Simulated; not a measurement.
# O16Ag12As4, PBE: a self-consistent calculation at fixed positions

Program: an electronic-structure code (development build), plane waves with its own PAW datasets. The cell is strained, with displaced atoms. It was generated, and needn't be a real material.

## Input

Lengths are in Å, energies in eV and positions fractional. Keys for the starting density, mixing and convergence are left out.

```yaml
crystal:
  lattice:
    - [6.087326, -0.062467, -6.102524]
    - [-0.027219, 6.216966, 0.035248]
    - [6.08694, 0.00803, 6.102138]
  atoms:
    - { symbol: O, position: [0.996055, 0.347045, 0.340275] }
    - { symbol: O, position: [0.50543, 0.340325, 0.847844] }
    - { symbol: O, position: [0.35197, 0.159397, 0.500225] }
    - { symbol: O, position: [0.856388, 0.153889, 0.986071] }
    - { symbol: O, position: [0.152618, 0.645358, 0.501448] }
    - { symbol: O, position: [0.646475, 0.652082, 0.998159] }
    - { symbol: O, position: [0.009384, 0.845739, 0.148736] }
    - { symbol: O, position: [0.501992, 0.840371, 0.646661] }
    - { symbol: O, position: [0.344794, 0.653848, 0.003945] }
    - { symbol: O, position: [0.853125, 0.663561, 0.504979] }
    - { symbol: O, position: [0.998932, 0.843901, 0.855568] }
    - { symbol: O, position: [0.502292, 0.857978, 0.347709] }
    - { symbol: O, position: [0.995958, 0.351364, 0.648728] }
    - { symbol: O, position: [0.50009, 0.356002, 0.156027] }
    - { symbol: O, position: [0.156721, 0.152897, 0.004228] }
    - { symbol: O, position: [0.648457, 0.155889, 0.496907] }
    - { symbol: Ag, position: [0.259142, 0.247202, 0.250026] }
    - { symbol: Ag, position: [0.748671, 0.247704, 0.743998] }
    - { symbol: Ag, position: [0.130526, 0.001984, 0.61831] }
    - { symbol: Ag, position: [0.629381, 0.999089, 0.124516] }
    - { symbol: Ag, position: [0.254254, 0.756613, 0.253848] }
    - { symbol: Ag, position: [0.743541, 0.741806, 0.76357] }
    - { symbol: Ag, position: [0.379915, 0.9968, 0.877002] }
    - { symbol: Ag, position: [0.866266, 0.992146, 0.376251] }
    - { symbol: Ag, position: [0.377373, 0.491853, 0.625344] }
    - { symbol: Ag, position: [0.876083, 0.495736, 0.117192] }
    - { symbol: Ag, position: [0.126728, 0.500868, 0.876272] }
    - { symbol: Ag, position: [0.626592, 0.506424, 0.375221] }
    - { symbol: As, position: [0.000995, 0.002881, 0.008526] }
    - { symbol: As, position: [0.507134, 0.000274, 0.509722] }
    - { symbol: As, position: [0.991175, 0.505979, 0.497933] }
    - { symbol: As, position: [0.494899, 0.505341, 0.992897] }
kpoints:
  mp_grid: { grid: [2, 3, 2], shift: [0.0, 0.5, 0.0] }
magnetization:
  spin_polarized: false
scf:
  occupations: { method: fermi_dirac }
  lower_state_search: "off"
hamiltonian:
  pseudopotentials: { kind: paw }
  xc: pbe
basis:
  ecutwfc: 420
```

## Result

- Free energy: -119564.7029 eV per cell, -3736.3970 eV per atom (its zero depends on the PAW datasets)
- Energy extrapolated to zero smearing: -119564.6667 eV per cell
- Valence electrons: 384
- k-points at the start of the run: 8
- Spin: not polarised

Electrons near each atom are the smooth valence density's integral over a sphere (radii in Å: O 0.95, Ag 1.40, As 1.40). The spheres may overlap, only waves up to 11 Å⁻¹ are summed, and the values aren't ionic charges.

| Atom | Electrons |
|---|---|
| O 1 | 5.74 |
| O 2 | 5.82 |
| O 3 | 5.77 |
| O 4 | 5.88 |
| O 5 | 5.81 |
| O 6 | 5.89 |
| O 7 | 5.91 |
| O 8 | 5.94 |
| O 9 | 5.85 |
| O 10 | 5.92 |
| O 11 | 5.79 |
| O 12 | 5.79 |
| O 13 | 5.83 |
| O 14 | 5.75 |
| O 15 | 5.82 |
| O 16 | 5.94 |
| Ag 17 | 17.88 |
| Ag 18 | 17.90 |
| Ag 19 | 17.83 |
| Ag 20 | 17.85 |
| Ag 21 | 17.88 |
| Ag 22 | 17.90 |
| Ag 23 | 17.86 |
| Ag 24 | 17.87 |
| Ag 25 | 17.88 |
| Ag 26 | 17.86 |
| Ag 27 | 17.86 |
| Ag 28 | 17.86 |
| As 29 | 18.32 |
| As 30 | 18.32 |
| As 31 | 18.01 |
| As 32 | 17.95 |

Long-wave Fourier components of the smooth valence density, as the integral over the cell of the density times exp(-iG·r), in electrons:

| h k l | d, Å | Re | Im |
|---|---|---|---|
| 0 0 1 | 8.619 | 0.86 | 0.34 |
| 1 0 0 | 8.619 | -3.70 | 1.68 |
| 0 1 0 | 6.216 | 0.00 | 1.12 |
| 1 0 -1 | 6.102 | 2.87 | 1.03 |
| 1 0 1 | 6.087 | 0.09 | -2.51 |
| 1 -1 0 | 5.077 | -0.19 | -0.77 |
| 0 1 1 | 5.046 | 0.15 | -1.52 |
| 0 1 -1 | 5.037 | -2.07 | 4.37 |
| 1 1 0 | 5.008 | -2.17 | -0.16 |
| 1 -1 -1 | 4.380 | 14.2 | 3.75 |
| 1 -1 1 | 4.369 | 13.3 | 1.10 |
| 1 1 1 | 4.330 | 13.6 | -2.77 |
| 1 1 -1 | 4.330 | 12.6 | -1.50 |
| 0 0 2 | 4.309 | 17.9 | 1.05 |

This state isn't known to be the ground state.
